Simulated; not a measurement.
# F12Cd2Pd2, PBE: a self-consistent calculation at fixed positions

Program: an electronic-structure code (development build), plane waves with its own PAW datasets. The cell is a slab in vacuum. It was generated, and needn't be a real material.

## Input

Lengths are in Å, energies in eV and positions fractional. Keys for the starting density, mixing and convergence are left out.

```yaml
crystal:
  lattice:
    - [5.335735, 0.0, 0.0]
    - [-2.350917, 4.566665, 0.0]
    - [0.0, 0.0, 17.494987]
  atoms:
    - { symbol: F, position: [0.959142, 0.873348, 0.214826] }
    - { symbol: F, position: [0.224948, 0.494997, 0.461896] }
    - { symbol: F, position: [0.876934, 0.850706, 0.052194] }
    - { symbol: F, position: [0.044258, 0.394942, 0.297245] }
    - { symbol: F, position: [0.888185, 0.323731, 0.153933] }
    - { symbol: F, position: [0.121217, 0.925087, 0.393553] }
    - { symbol: F, position: [0.423925, 0.471396, 0.181699] }
    - { symbol: F, position: [0.64813, 0.040838, 0.411678] }
    - { symbol: F, position: [0.319241, 0.918313, 0.101325] }
    - { symbol: F, position: [0.600304, 0.481652, 0.335661] }
    - { symbol: F, position: [0.299214, 0.343645, 0.012433] }
    - { symbol: F, position: [0.539611, 0.993355, 0.26225] }
    - { symbol: Cd, position: [0.612981, 0.344454, 0.088466] }
    - { symbol: Cd, position: [0.824241, 0.013213, 0.314909] }
    - { symbol: Pd, position: [0.160756, 0.645024, 0.186078] }
    - { symbol: Pd, position: [0.438954, 0.282941, 0.436279] }
kpoints:
  mp_grid: { grid: [4, 4, 1], shift: [0.5, 0.0, 0.0] }
magnetization:
  spin_polarized: false
scf:
  occupations: { method: fermi_dirac }
  lower_state_search: "off"
hamiltonian:
  pseudopotentials: { kind: paw }
  xc: pbe
basis:
  ecutwfc: 420
```

## Result

- Free energy: -40136.5206 eV per cell, -2508.5325 eV per atom (its zero depends on the PAW datasets)
- Energy extrapolated to zero smearing: -40136.3435 eV per cell
- Valence electrons: 160
- k-points at the start of the run: 8
- Spin: not polarised

Electrons near each atom are the smooth valence density's integral over a sphere (radii in Å: F 0.96, Cd 1.40, Pd 1.40). The spheres may overlap, only waves up to 11 Å⁻¹ are summed, and the values aren't ionic charges.

| Atom | Electrons |
|---|---|
| F 1 | 6.67 |
| F 2 | 6.59 |
| F 3 | 6.48 |
| F 4 | 6.76 |
| F 5 | 6.89 |
| F 6 | 6.61 |
| F 7 | 6.67 |
| F 8 | 6.70 |
| F 9 | 6.68 |
| F 10 | 6.59 |
| F 11 | 6.52 |
| F 12 | 6.81 |
| Cd 13 | 18.94 |
| Cd 14 | 19.94 |
| Pd 15 | 17.85 |
| Pd 16 | 17.14 |

Long-wave Fourier components of the smooth valence density, as its integral over the cell times exp(-iG·r), in electrons:

| h k l | d, Å | Re | Im |
|---|---|---|---|
| 0 0 1 | 17.495 | 2.84 | -107 |
| 0 0 2 | 8.748 | -8.35 | -2.38 |
| 0 0 3 | 5.832 | -2.36 | -34.7 |
| 1 0 0 | 4.744 | -8.95 | 1.04 |
| 1 0 1 | 4.579 | 10.8 | -0.78 |
| 1 0 -1 | 4.579 | -3.41 | 5.02 |
| 0 1 0 | 4.567 | -2.96 | -20.1 |
| 1 -1 0 | 4.466 | 2.21 | -6.27 |
| 0 1 1 | 4.419 | -17.5 | 3.75 |
| 0 1 -1 | 4.419 | -7.99 | 9.34 |
| 0 0 4 | 4.374 | -11.8 | 3.05 |
| 1 -1 1 | 4.327 | -2.67 | -6.30 |
| 1 -1 -1 | 4.327 | -8.68 | -19.9 |
| 1 0 2 | 4.170 | -30.1 | -13.5 |

This state isn't known to be the ground state.
